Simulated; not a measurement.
# Ti2Ge2Tm2, r2SCAN: a self-consistent calculation at fixed positions

Program: an electronic-structure code (development build), plane waves with its own PAW datasets. The cell is a known structure type with other elements put in, at an estimated volume. It was generated, and needn't be a real material.

## Input

Lengths are in Å, energies in eV and positions fractional. Keys for the starting density, mixing and convergence are left out.

```yaml
crystal:
  lattice:
    - [4.000556, 0.0, 0.0]
    - [0.0, 4.000556, 0.0]
    - [0.0, 0.0, 7.562328]
  atoms:
    - { symbol: Ti, position: [0.75, 0.25, 0.0] }
    - { symbol: Ti, position: [0.25, 0.75, 0.0] }
    - { symbol: Ge, position: [0.25, 0.25, 0.247] }
    - { symbol: Ge, position: [0.75, 0.75, 0.753] }
    - { symbol: Tm, position: [0.25, 0.25, 0.656] }
    - { symbol: Tm, position: [0.75, 0.75, 0.344] }
kpoints:
  mp_grid: { grid: [5, 5, 3], shift: [0.5, 0.5, 0.0] }
magnetization:
  spin_polarized: false
scf:
  occupations: { method: cold, width: 0.0627 }
hamiltonian:
  pseudopotentials: { kind: paw }
  xc: r2scan
basis:
  ecutwfc: 500
```

## Result

- Free energy: -39462.1213 eV per cell, -6577.0202 eV per atom (its zero depends on the PAW datasets)
- Energy extrapolated to zero smearing: -39462.1270 eV per cell
- Valence electrons: 98
- k-points at the start of the run: 38 (the crystal's symmetry wasn't imposed)
- Spin: not polarised

Electrons near each atom are the smooth valence density's integral over a sphere (radii in Å: Ti 1.40, Ge 1.40, Tm 1.40). The spheres may overlap, only waves up to 11 Å⁻¹ are summed, and the values aren't ionic charges.

| Atom | Electrons |
|---|---|
| Ti 1 | 10.91 |
| Ti 2 | 10.91 |
| Ge 3 | 13.23 |
| Ge 4 | 13.23 |
| Tm 5 | 20.90 |
| Tm 6 | 20.90 |

Long-wave Fourier components of the smooth valence density, as its integral over the cell times exp(-iG·r), in electrons:

| h k l | d, Å | Re | Im |
|---|---|---|---|
| 0 0 1 | 7.562 | -1.31 | 0.00 |
| 0 0 2 | 3.781 | -18.4 | 0.00 |
| 0 1 1 | 3.536 | 7.30 | 0.00 |
| 0 1 -1 | 3.536 | -7.31 | 0.00 |
| 1 0 1 | 3.536 | 7.31 | 0.00 |
| 1 0 -1 | 3.536 | -7.31 | 0.00 |
| 1 1 0 | 2.829 | -35.6 | 0.00 |
| 1 -1 0 | 2.829 | 35.6 | 0.00 |
| 0 1 2 | 2.748 | -28.2 | 0.00 |
| 0 1 -2 | 2.748 | 28.2 | 0.00 |
| 1 0 2 | 2.748 | -28.2 | 0.00 |
| 1 0 -2 | 2.748 | 28.2 | 0.00 |
| 1 1 1 | 2.650 | 29.0 | 0.00 |
| 1 1 -1 | 2.650 | 29.0 | 0.00 |

This state isn't known to be the ground state.
